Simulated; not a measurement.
# Au7K4Ge2, PBE: a self-consistent calculation at fixed positions

Program: an electronic-structure code (development build), plane waves with its own PAW datasets. The cell is disordered. It was generated, and needn't be a real material.

## Input

Lengths are in Å, energies in eV and positions fractional. Keys for the starting density, mixing and convergence are left out.

```yaml
crystal:
  lattice:
    - [7.907691, 2.226305, -0.328382]
    - [0.000219, 6.15555, -0.018245]
    - [1.227817, -0.364643, 7.060903]
  atoms:
    - { symbol: Au, position: [0.184312, 0.17322, 0.042875] }
    - { symbol: K, position: [0.85882, 0.387282, 0.855455] }
    - { symbol: K, position: [0.08882, 0.712526, 0.075127] }
    - { symbol: Au, position: [0.284879, 0.214749, 0.685637] }
    - { symbol: Au, position: [0.113083, 0.482439, 0.447585] }
    - { symbol: Au, position: [0.627043, 0.83424, 0.404067] }
    - { symbol: Au, position: [0.471674, 0.560231, 0.2198] }
    - { symbol: Au, position: [0.206453, 0.014247, 0.376772] }
    - { symbol: Au, position: [0.616148, 0.207262, 0.625335] }
    - { symbol: Ge, position: [0.905408, 0.949359, 0.450352] }
    - { symbol: Ge, position: [0.809869, 0.421209, 0.440566] }
    - { symbol: K, position: [0.360623, 0.685452, 0.663691] }
    - { symbol: K, position: [0.658001, 0.969035, 0.996348] }
kpoints:
  mp_grid: { grid: [3, 3, 3], shift: [0.5, 0.0, 0.0] }
magnetization:
  spin_polarized: false
scf:
  occupations: { method: fermi_dirac }
  lower_state_search: "off"
hamiltonian:
  pseudopotentials: { kind: paw }
  xc: pbe
basis:
  ecutwfc: 420
```

## Result

- Free energy: -106785.8362 eV per cell, -8214.2951 eV per atom (its zero depends on the PAW datasets)
- Energy extrapolated to zero smearing: -106785.7470 eV per cell
- Valence electrons: 197
- k-points at the start of the run: 14
- Spin: not polarised

Electrons near each atom are the smooth valence density's integral over a sphere (radii in Å: Au 1.40, K 1.40, Ge 1.40). The spheres may overlap, only waves up to 11 Å⁻¹ are summed, and the values aren't ionic charges.

| Atom | Electrons |
|---|---|
| Au 1 | 17.84 |
| K 2 | 7.90 |
| K 3 | 7.92 |
| Au 4 | 17.91 |
| Au 5 | 17.81 |
| Au 6 | 17.91 |
| Au 7 | 17.72 |
| Au 8 | 17.87 |
| Au 9 | 17.94 |
| Ge 10 | 12.82 |
| Ge 11 | 12.76 |
| K 12 | 7.94 |
| K 13 | 7.85 |

Long-wave Fourier components of the smooth valence density, as the integral over the cell of the density times exp(-iG·r), in electrons:

| h k l | d, Å | Re | Im |
|---|---|---|---|
| 1 0 0 | 7.846 | -3.52 | -18.7 |
| 0 0 1 | 7.104 | -51.0 | -20.2 |
| 0 1 0 | 5.902 | 6.56 | -21.4 |
| 1 0 1 | 5.647 | -2.37 | -19.6 |
| 1 1 0 | 5.513 | -16.2 | -12.0 |
| 1 0 -1 | 4.953 | 3.13 | -6.51 |
| 0 1 -1 | 4.749 | -33.4 | -4.26 |
| 1 1 1 | 4.377 | -14.2 | -15.7 |
| 0 1 1 | 4.356 | 31.3 | 1.51 |
| 1 1 -1 | 4.334 | 19.9 | 2.03 |
| 1 -1 0 | 4.189 | 13.4 | 5.51 |
| 2 0 0 | 3.923 | -23.9 | -30.6 |
| 1 -1 1 | 3.837 | 23.1 | -21.2 |
| 2 1 0 | 3.791 | -27.4 | 11.3 |

This state isn't known to be the ground state.
